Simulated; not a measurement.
# CdSc, PBE: a self-consistent calculation at fixed positions

Program: an electronic-structure code (development build), plane waves with its own PAW datasets. The cell is a known structure type with other elements put in, then strained and with its atoms displaced. It was generated, and needn't be a real material.

## Input

Lengths are in Å, energies in eV and positions fractional. Keys for the starting density, mixing and convergence are left out.

```yaml
crystal:
  lattice:
    - [3.222099, 0.041171, 0.036435]
    - [0.041171, 3.218926, -0.026922]
    - [0.048279, -0.035674, 4.222491]
  atoms:
    - { symbol: Cd, position: [0.964246, 0.039995, 0.006416] }
    - { symbol: Sc, position: [0.569026, 0.555939, 0.561658] }
kpoints:
  mp_grid: { grid: [6, 6, 4], shift: [0.0, 0.0, 0.5] }
magnetization:
  spin_polarized: false
scf:
  occupations: { method: fermi_dirac }
  lower_state_search: "off"
hamiltonian:
  pseudopotentials: { kind: paw }
  xc: pbe
basis:
  ecutwfc: 420
```

## Result

- Free energy: -10390.5003 eV per cell, -5195.2501 eV per atom (its zero depends on the PAW datasets)
- Energy extrapolated to zero smearing: -10390.4562 eV per cell
- Valence electrons: 31
- k-points at the start of the run: 72
- Spin: not polarised

Electrons near each atom are the smooth valence density's integral over a sphere (radii in Å: Cd 1.40, Sc 1.40). The spheres may overlap, only waves up to 11 Å⁻¹ are summed, and the values aren't ionic charges.

| Atom | Electrons |
|---|---|
| Cd 1 | 18.90 |
| Sc 2 | 9.50 |

Long-wave Fourier components of the smooth valence density, as its integral over the cell times exp(-iG·r), in electrons:

| h k l | d, Å | Re | Im |
|---|---|---|---|
| 0 0 1 | 4.221 | 8.72 | 2.40 |
| 1 0 0 | 3.221 | 7.74 | 5.96 |
| 0 1 0 | 3.218 | 7.44 | -1.22 |
| 1 0 1 | 2.590 | 15.5 | -1.78 |
| 0 1 -1 | 2.581 | 17.1 | -2.31 |
| 0 1 1 | 2.538 | 15.2 | -6.99 |
| 1 0 -1 | 2.533 | 16.7 | 2.82 |
| 1 1 0 | 2.306 | 14.2 | -3.75 |
| 1 -1 0 | 2.248 | 14.1 | 4.42 |
| 0 0 2 | 2.111 | 12.9 | -3.88 |
| 1 1 1 | 2.027 | 7.63 | 3.28 |
| 1 1 -1 | 2.020 | 5.40 | 1.78 |
| 1 -1 1 | 2.007 | 4.61 | 5.77 |
| 1 -1 -1 | 1.961 | 3.92 | 3.22 |

This state isn't known to be the ground state.
